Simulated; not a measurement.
# YAsNi, a composed functional: a self-consistent calculation at fixed positions

Program: an electronic-structure code (development build), plane waves with its own PAW datasets. The cell is a known structure type with other elements put in, then strained and with its atoms displaced. It was generated, and needn't be a real material.

## Input

Lengths are in Å, energies in eV and positions fractional. Keys for the starting density, mixing and convergence are left out.

```yaml
crystal:
  lattice:
    - [-0.002357, 2.978097, 3.05617]
    - [2.81054, 0.039894, 3.013919]
    - [2.826482, 2.951788, 0.023952]
  atoms:
    - { symbol: "Y", position: [0.480492, 0.510501, 0.561627] }
    - { symbol: As, position: [0.052262, 0.936743, 0.995048] }
    - { symbol: Ni, position: [0.206503, 0.292068, 0.29845], spin: 2.0 }
kpoints:
  mp_grid: { grid: [3, 3, 3], shift: [0, 0, 0] }
magnetization:
  spin_polarized: true
scf:
  occupations: { method: fermi_dirac }
hamiltonian:
  pseudopotentials: { kind: paw }
  xc: { exchange: pbesol, correlation: pbesol, exx: { coeff: 0.088 } }
basis:
  ecutwfc: 420
```

## Result

The hybrid ran on the mesh above. Its free energy and density were then corrected to a 5×5×5 mesh, by adding the change that a PBEsol run showed between the two meshes.

- Free energy: -14428.4212 eV per cell, -4809.4737 eV per atom (its zero depends on the PAW datasets)
- Valence electrons: 44
- k-points at the start of the run: 14
- Spin: collinear, with every site's spin moment under 0.01 μB

Electrons near each atom are the smooth valence density's integral over a sphere (radii in Å: Y 1.40, As 1.40, Ni 1.38). The spheres may overlap, only waves up to 11 Å⁻¹ are summed, and the values aren't ionic charges.

| Atom | Electrons |
|---|---|
| Y 1 | 9.38 |
| As 2 | 14.55 |
| Ni 3 | 18.30 |

Long-wave Fourier components of the smooth valence density, as the integral over the cell of the density times exp(-iG·r), in electrons:

| h k l | d, Å | Re | Im |
|---|---|---|---|
| 1 0 0 | 3.404 | 8.20 | -18.2 |
| 1 1 1 | 3.400 | 9.32 | 16.9 |
| 0 0 1 | 3.366 | 0.96 | -11.2 |
| 0 1 0 | 3.341 | 0.21 | -9.30 |
| 1 1 0 | 3.022 | 1.75 | 0.89 |
| 1 0 1 | 2.944 | 0.99 | -3.87 |
| 0 1 1 | 2.820 | 1.99 | 9.04 |
| 2 1 1 | 2.133 | 21.6 | -2.62 |
| 0 1 -1 | 2.086 | 20.8 | 4.05 |
| 1 0 -1 | 2.068 | 18.5 | 4.74 |
| 1 2 1 | 2.055 | 18.2 | -3.35 |
| 1 1 2 | 2.041 | 18.2 | -6.97 |
| 1 -1 0 | 2.032 | 17.3 | 1.19 |
| 2 1 0 | 1.820 | 1.30 | 7.11 |

This state isn't known to be the ground state.
